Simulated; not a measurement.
# Ho2Pt6, PBE +U: a self-consistent calculation at fixed positions

Program: an electronic-structure code (development build), plane waves with its own PAW datasets. The cell matches entry 2310228 of the Crystallography Open Database, at 1.030 times its volume per atom.

## Input

Lengths are in Å, energies in eV and positions fractional. Keys for the starting density, mixing and convergence are left out.

```yaml
crystal:
  lattice:
    - [4.09865047, 0.0, 0.0]
    - [0.0, 4.09865047, 0.0]
    - [0.0, 0.0, 8.19730093]
  atoms:
    - { symbol: Ho, position: [0.0, 0.0, 0.0] }
    - { symbol: Ho, position: [0.0, 0.0, 0.5] }
    - { symbol: Pt, position: [0.0, 0.5, 0.25] }
    - { symbol: Pt, position: [0.0, 0.5, 0.75] }
    - { symbol: Pt, position: [0.5, 0.0, 0.25] }
    - { symbol: Pt, position: [0.5, 0.0, 0.75] }
    - { symbol: Pt, position: [0.5, 0.5, 0.0] }
    - { symbol: Pt, position: [0.5, 0.5, 0.5] }
kpoints:
  mp_grid: { grid: [5, 5, 3], shift: [0.5, 0.5, 0.5] }
magnetization:
  spin_polarized: true
scf:
  occupations: { method: fermi_dirac }
hamiltonian:
  pseudopotentials: { kind: paw }
  xc: pbe
  hubbard:
    projectors: all-electron-ortho-atomic
    sites: [{ species: Ho, l: f, u_eff: 2.28 }]
basis:
  ecutwfc: 420
```

## Result

- Free energy: -97783.5020 eV per cell, -12222.9377 eV per atom (its zero depends on the PAW datasets)
- Energy extrapolated to zero smearing: -97783.4005 eV per cell
- Valence electrons: 150
- k-points at the start of the run: 38 (the crystal's symmetry wasn't imposed)
- Spin: collinear
- Total spin moment of the cell: about 8.1 μB

Electrons near each atom are the smooth valence density's integral over a sphere (radii in Å: Ho 1.40, Pt 1.40). The spheres may overlap, only waves up to 11 Å⁻¹ are summed, and the values aren't ionic charges. The spin moments are the program's own, from other spheres that don't overlap.

| Atom | Electrons | Spin moment, μB |
|---|---|---|
| Ho 1 | 19.06 | 3.96 |
| Ho 2 | 19.06 | 3.96 |
| Pt 3 | 17.00 | 0.02 |
| Pt 4 | 17.00 | 0.02 |
| Pt 5 | 17.00 | 0.02 |
| Pt 6 | 17.00 | 0.02 |
| Pt 7 | 17.00 | 0.02 |
| Pt 8 | 17.00 | 0.02 |

Long-wave Fourier components of the smooth valence density, as its integral over the cell times exp(-iG·r), in electrons:

| h k l | d, Å | Re | Im |
|---|---|---|---|
| 0 1 0 | 4.099 | 4.99 | 0.00 |
| 1 0 0 | 4.099 | 4.99 | 0.00 |
| 0 0 2 | 4.099 | 4.97 | 0.00 |
| 1 1 0 | 2.898 | 5.20 | 0.00 |
| 1 -1 0 | 2.898 | 5.20 | 0.00 |
| 0 1 2 | 2.898 | 5.19 | 0.00 |
| 0 1 -2 | 2.898 | 5.19 | 0.00 |
| 1 0 2 | 2.898 | 5.19 | 0.00 |
| 1 0 -2 | 2.898 | 5.19 | 0.00 |
| 1 1 2 | 2.366 | 71.6 | 0.00 |
| 1 1 -2 | 2.366 | 71.6 | 0.00 |
| 1 -1 2 | 2.366 | 71.6 | 0.00 |
| 1 -1 -2 | 2.366 | 71.6 | 0.00 |
| 0 2 0 | 2.049 | 58.8 | 0.00 |

This state isn't known to be the ground state. An open f shell has many self-consistent states, and a run often ends in a higher one.
